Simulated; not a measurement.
# Fe4O4Cl4, PBE +U: a self-consistent calculation at fixed positions

Program: an electronic-structure code (development build), plane waves with its own PAW datasets. The cell matches entry 9009191 of the Crystallography Open Database, at 0.964 times its volume per atom.

## Input

Lengths are in Å, energies in eV and positions fractional. Keys for the starting density, mixing and convergence are left out.

```yaml
crystal:
  lattice:
    - [3.70410198, 3.25960974, 0.0]
    - [0.0, 3.25960974, 7.55636804]
    - [3.70410198, 0.0, 7.55636804]
  atoms:
    - { symbol: Fe, position: [0.2015, 0.2985, 0.7985], spin: 4.0 }
    - { symbol: Fe, position: [0.7015, 0.7985, 0.2985], spin: 4.0 }
    - { symbol: Fe, position: [0.2985, 0.7015, 0.2015], spin: -4.0 }
    - { symbol: Fe, position: [0.7985, 0.2015, 0.7015], spin: -4.0 }
    - { symbol: O, position: [0.0415, 0.9585, 0.9585] }
    - { symbol: O, position: [0.5415, 0.4585, 0.4585] }
    - { symbol: O, position: [0.4585, 0.0415, 0.0415] }
    - { symbol: O, position: [0.9585, 0.5415, 0.5415] }
    - { symbol: Cl, position: [0.3475, 0.6525, 0.6525] }
    - { symbol: Cl, position: [0.8475, 0.1525, 0.1525] }
    - { symbol: Cl, position: [0.1525, 0.3475, 0.3475] }
    - { symbol: Cl, position: [0.6525, 0.8475, 0.8475] }
kpoints:
  mp_grid: { grid: [4, 4, 4], shift: [0.5, 0.5, 0.0] }
magnetization:
  spin_polarized: true
scf:
  occupations: { method: fermi_dirac }
hamiltonian:
  pseudopotentials: { kind: paw }
  xc: pbe
  hubbard:
    projectors: all-electron-ortho-atomic
    sites: [{ species: Fe, l: d, u_eff: 5.97 }]
basis:
  ecutwfc: 420
```

## Result

- Free energy: -24499.6820 eV per cell, -2041.6402 eV per atom (its zero depends on the PAW datasets)
- Energy extrapolated to zero smearing: -24499.6820 eV per cell
- Valence electrons: 116
- k-points at the start of the run: 32 (the crystal's symmetry wasn't imposed)
- Spin: collinear
- Total spin moment of the cell: about 0.0 μB

Electrons near each atom are the smooth valence density's integral over a sphere (radii in Å: Fe 1.40, O 0.95, Cl 1.28). The spheres may overlap, only waves up to 11 Å⁻¹ are summed, and the values aren't ionic charges. The spin moments are the program's own, from other spheres that don't overlap.

| Atom | Electrons | Spin moment, μB |
|---|---|---|
| Fe 1 | 16.18 | -3.71 |
| Fe 2 | 16.18 | 3.71 |
| Fe 3 | 16.18 | 3.71 |
| Fe 4 | 16.18 | -3.71 |
| O 5 | 5.82 | 0.00 |
| O 6 | 5.82 | 0.00 |
| O 7 | 5.82 | 0.00 |
| O 8 | 5.82 | 0.00 |
| Cl 9 | 6.34 | 0.00 |
| Cl 10 | 6.34 | 0.00 |
| Cl 11 | 6.34 | 0.00 |
| Cl 12 | 6.34 | 0.00 |

Long-wave Fourier components of the smooth valence density, as its integral over the cell times exp(-iG·r), in electrons:

| h k l | d, Å | Re | Im |
|---|---|---|---|
| 0 1 1 | 7.556 | 60.0 | 0.00 |
| 0 2 2 | 3.778 | 13.0 | 0.00 |
| 1 1 2 | 3.326 | 0.00 | -32.4 |
| 1 -1 0 | 3.326 | 0.00 | 32.4 |
| 1 0 -1 | 2.993 | 0.00 | -21.1 |
| 1 2 1 | 2.993 | 0.00 | 21.1 |
| 1 2 3 | 2.645 | 0.00 | -17.7 |
| 1 -2 -1 | 2.645 | 0.00 | 17.7 |
| 0 3 3 | 2.519 | -1.28 | 0.00 |
| 1 -1 -2 | 2.468 | 0.00 | -56.8 |
| 1 3 2 | 2.468 | 0.00 | 56.8 |
| 0 1 -1 | 2.447 | -14.0 | 0.00 |
| 2 1 1 | 2.447 | -14.0 | 0.00 |
| 0 0 2 | 2.328 | -21.2 | 0.00 |

This state isn't known to be the ground state.
